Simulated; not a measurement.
# PtLa2B4Al6, a composed functional: a self-consistent calculation at fixed positions

Program: an electronic-structure code (development build), plane waves with its own PAW datasets. The cell is a known structure type with other elements put in, at an estimated volume. It was generated, and needn't be a real material.

## Input

Lengths are in Å, energies in eV and positions fractional. Keys for the starting density, mixing and convergence are left out.

```yaml
crystal:
  lattice:
    - [3.938146, 0.0, 0.0]
    - [-1.969073, 3.410539, 0.0]
    - [-1.969073, 1.136846, 16.111708]
  atoms:
    - { symbol: Pt, position: [0.0, 0.0, 0.0] }
    - { symbol: La, position: [0.43357, 0.56643, 0.30081] }
    - { symbol: La, position: [0.56643, 0.43357, 0.69919] }
    - { symbol: B, position: [0.13491, 0.86509, 0.40473] }
    - { symbol: B, position: [0.86509, 0.13491, 0.59527] }
    - { symbol: Al, position: [0.68206, 0.31794, 0.04608] }
    - { symbol: Al, position: [0.31794, 0.68206, 0.95392] }
    - { symbol: Al, position: [0.81494, 0.18506, 0.44472] }
    - { symbol: Al, position: [0.18506, 0.81494, 0.55528] }
    - { symbol: B, position: [0.73371, 0.26629, 0.20103] }
    - { symbol: B, position: [0.26629, 0.73371, 0.79897] }
    - { symbol: Al, position: [0.04996, 0.95004, 0.14988] }
    - { symbol: Al, position: [0.95004, 0.04996, 0.85012] }
kpoints:
  mp_grid: { grid: [5, 5, 2], shift: [0.0, 0.0, 0.0] }
magnetization:
  spin_polarized: false
scf:
  occupations: { method: fermi_dirac }
  lower_state_search: "off"
hamiltonian:
  pseudopotentials: { kind: paw }
  xc: { exchange: b88, correlation: pbe }
basis:
  ecutwfc: 420
```

## Result

- Free energy: -28980.6130 eV per cell, -2229.2779 eV per atom (its zero depends on the PAW datasets)
- Energy extrapolated to zero smearing: -28980.5093 eV per cell
- Valence electrons: 70
- k-points at the start of the run: 18
- Spin: not polarised

Electrons near each atom are the smooth valence density's integral over a sphere (radii in Å: Pt 1.40, La 1.40, B 1.15, Al 1.40). The spheres may overlap, only waves up to 11 Å⁻¹ are summed, and the values aren't ionic charges.

| Atom | Electrons |
|---|---|
| Pt 1 | 17.78 |
| La 2 | 8.31 |
| La 3 | 8.31 |
| B 4 | 2.63 |
| B 5 | 2.63 |
| Al 6 | 2.74 |
| Al 7 | 2.74 |
| Al 8 | 2.15 |
| Al 9 | 2.15 |
| B 10 | 2.59 |
| B 11 | 2.59 |
| Al 12 | 2.29 |
| Al 13 | 2.29 |

Long-wave Fourier components of the smooth valence density, as its integral over the cell times exp(-iG·r), in electrons:

| h k l | d, Å | Re | Im |
|---|---|---|---|
| 0 0 1 | 16.112 | 11.4 | 0.00 |
| 0 0 2 | 8.056 | 5.37 | 0.00 |
| 0 0 3 | 5.371 | 22.3 | 0.00 |
| 0 0 4 | 4.028 | 14.8 | 0.00 |
| 0 1 0 | 3.402 | 6.58 | 0.00 |
| 1 0 0 | 3.402 | 6.58 | 0.00 |
| 1 -1 -1 | 3.402 | 6.58 | 0.00 |
| 0 1 1 | 3.377 | 14.0 | 0.00 |
| 1 0 -1 | 3.377 | 14.0 | 0.00 |
| 1 -1 0 | 3.377 | 14.0 | 0.00 |
| 0 1 -1 | 3.282 | 10.8 | 0.00 |
| 1 0 1 | 3.282 | 10.8 | 0.00 |
| 1 -1 -2 | 3.282 | 10.8 | 0.00 |
| 0 0 5 | 3.222 | 9.26 | 0.00 |

This state isn't known to be the ground state.
